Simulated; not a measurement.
# Sc2Mo3, HSE06: a self-consistent calculation at fixed positions

Program: an electronic-structure code (development build), plane waves with its own PAW datasets. The cell is a crystal's, with a point defect. It was generated, and needn't be a real material.

## Input

Lengths are in Å, energies in eV and positions fractional. Keys for the starting density, mixing and convergence are left out.

```yaml
crystal:
  lattice:
    - [3.875201, 0.009561, 0.021213]
    - [1.919933, -7.129329, 0.025681]
    - [-0.020824, 0.008008, -3.832538]
  atoms:
    - { symbol: Sc, position: [0.15026, 0.792045, 0.770164] }
    - { symbol: Sc, position: [0.871436, 0.173656, 0.26371] }
    - { symbol: Mo, position: [0.460526, 0.099886, 0.769415], spin: 2.0 }
    - { symbol: Mo, position: [0.508743, 0.861673, 0.256178], spin: 2.0 }
    - { symbol: Mo, position: [0.227764, 0.511479, 0.226144], spin: 2.0 }
kpoints:
  mp_grid: { grid: [5, 3, 5], shift: [0, 0, 0] }
magnetization:
  spin_polarized: true
scf:
  occupations: { method: fermi_dirac, width: 0.1014 }
hamiltonian:
  pseudopotentials: { kind: paw }
  xc: hse06
basis:
  ecutwfc: 420
```

## Result

- Free energy: -19139.6518 eV per cell, -3827.9304 eV per atom (its zero depends on the PAW datasets)
- Energy extrapolated to zero smearing: -19139.6009 eV per cell
- Valence electrons: 64
- k-points at the start of the run: 38
- Spin: collinear
- Total spin moment of the cell: about 2.3 μB

Electrons near each atom are the smooth valence density's integral over a sphere (radii in Å: Sc 1.40, Mo 1.40). The spheres may overlap, only waves up to 11 Å⁻¹ are summed, and the values aren't ionic charges. The spin moments are the program's own, from other spheres that don't overlap.

| Atom | Electrons | Spin moment, μB |
|---|---|---|
| Sc 1 | 9.94 | -0.06 |
| Sc 2 | 9.70 | -0.04 |
| Mo 3 | 12.83 | -0.12 |
| Mo 4 | 12.89 | -0.56 |
| Mo 5 | 12.31 | 2.57 |

Long-wave Fourier components of the smooth valence density, as its integral over the cell times exp(-iG·r), in electrons:

| h k l | d, Å | Re | Im |
|---|---|---|---|
| 0 1 0 | 7.134 | 12.8 | 3.90 |
| 0 0 1 | 3.832 | 2.58 | -9.44 |
| 1 0 0 | 3.744 | -7.73 | -11.7 |
| 1 1 0 | 3.735 | -1.69 | 6.44 |
| 0 2 0 | 3.567 | 0.04 | -3.23 |
| 0 1 -1 | 3.382 | -0.28 | -7.83 |
| 0 1 1 | 3.370 | -1.09 | 9.01 |
| 1 -1 0 | 3.011 | -17.3 | 8.73 |
| 1 2 0 | 2.997 | -2.68 | -8.61 |
| 1 0 -1 | 2.691 | -4.16 | -0.93 |
| 1 1 -1 | 2.690 | 3.67 | 3.18 |
| 1 0 1 | 2.666 | 3.48 | -3.37 |
| 1 1 1 | 2.659 | -4.49 | 0.60 |
| 0 2 -1 | 2.617 | -3.31 | 4.35 |

This state isn't known to be the ground state.
